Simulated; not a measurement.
# Pb12La, PBEsol: a self-consistent calculation at fixed positions

Program: an electronic-structure code (development build), plane waves with its own PAW datasets. The system is an isolated atom, molecule or cluster in a periodic box.

## Input

Lengths are in Å, energies in eV and positions fractional. Keys for the starting density, mixing and convergence are left out.

```yaml
crystal:
  lattice:
    - [17.959699, 0.0, 0.0]
    - [0.0, 18.438613, 0.0]
    - [0.0, 0.0, 18.517116]
  atoms:
    - { symbol: Pb, position: [0.553082771, 0.382392117, 0.361155391] }
    - { symbol: Pb, position: [0.555917783, 0.321767085, 0.541025781] }
    - { symbol: Pb, position: [0.666263001, 0.530681833, 0.403882152] }
    - { symbol: Pb, position: [0.669652672, 0.472887574, 0.581652684] }
    - { symbol: Pb, position: [0.391848358, 0.353493445, 0.454213802] }
    - { symbol: Pb, position: [0.494936124, 0.560904391, 0.320402951] }
    - { symbol: Pb, position: [0.330347328, 0.528419589, 0.412991865] }
    - { symbol: Pb, position: [0.503306091, 0.443967686, 0.679597049] }
    - { symbol: Pb, position: [0.33309224, 0.473560136, 0.587650455] }
    - { symbol: La, position: [0.502682753, 0.498027072, 0.501448316] }
    - { symbol: Pb, position: [0.612771052, 0.645989754, 0.541082299] }
    - { symbol: Pb, position: [0.443928132, 0.678232915, 0.454682558] }
    - { symbol: Pb, position: [0.447142317, 0.617957414, 0.634590895] }
kpoints:
  mp_grid: { grid: [1, 1, 1], shift: [0.0, 0.0, 0.0] }
magnetization:
  spin_polarized: true
scf:
  occupations: { method: fermi_dirac, width: 0.024 }
hamiltonian:
  pseudopotentials: { kind: paw }
  xc: pbesol
basis:
  ecutwfc: 420
```

## Result

- Free energy: -147211.6268 eV per cell, -11323.9713 eV per atom (its zero depends on the PAW datasets)
- Energy extrapolated to zero smearing: -147211.6036 eV per cell
- Valence electrons: 179
- k-points at the start of the run: 1
- Spin: collinear
- Total spin moment of the cell: about -0.9 μB

Electrons near each atom are the smooth valence density's integral over a sphere (radii in Å: Pb 1.40, La 1.40). The spheres may overlap, only waves up to 11 Å⁻¹ are summed, and the values aren't ionic charges. The spin moments are the program's own, from other spheres that don't overlap.

| Atom | Electrons | Spin moment, μB |
|---|---|---|
| Pb 1 | 11.92 | -0.02 |
| Pb 2 | 11.92 | -0.07 |
| Pb 3 | 11.92 | -0.04 |
| Pb 4 | 11.93 | -0.03 |
| Pb 5 | 11.93 | -0.03 |
| Pb 6 | 11.92 | -0.03 |
| Pb 7 | 11.92 | -0.02 |
| Pb 8 | 11.91 | -0.03 |
| Pb 9 | 11.93 | -0.03 |
| La 10 | 8.18 | -0.03 |
| Pb 11 | 11.93 | -0.03 |
| Pb 12 | 11.91 | -0.07 |
| Pb 13 | 11.92 | -0.02 |

Long-wave Fourier components of the smooth valence density, as its integral over the cell times exp(-iG·r), in electrons:

| h k l | d, Å | Re | Im |
|---|---|---|---|
| 0 0 1 | 18.517 | -140 | -1.91 |
| 0 1 0 | 18.439 | -139 | 0.73 |
| 1 0 0 | 17.960 | -138 | 0.30 |
| 0 1 1 | 13.066 | 107 | 0.79 |
| 0 1 -1 | 13.066 | 105 | -1.76 |
| 1 0 1 | 12.892 | 105 | 1.08 |
| 1 0 -1 | 12.892 | 105 | -1.58 |
| 1 1 0 | 12.865 | 104 | -0.49 |
| 1 -1 0 | 12.865 | 103 | 0.11 |
| 1 1 1 | 10.566 | -76.4 | -0.46 |
| 1 1 -1 | 10.566 | -74.3 | 0.97 |
| 1 -1 1 | 10.566 | -78.8 | -0.86 |
| 1 -1 -1 | 10.566 | -76.2 | 0.82 |
| 0 0 2 | 9.259 | 56.9 | 1.95 |

This state isn't known to be the ground state.
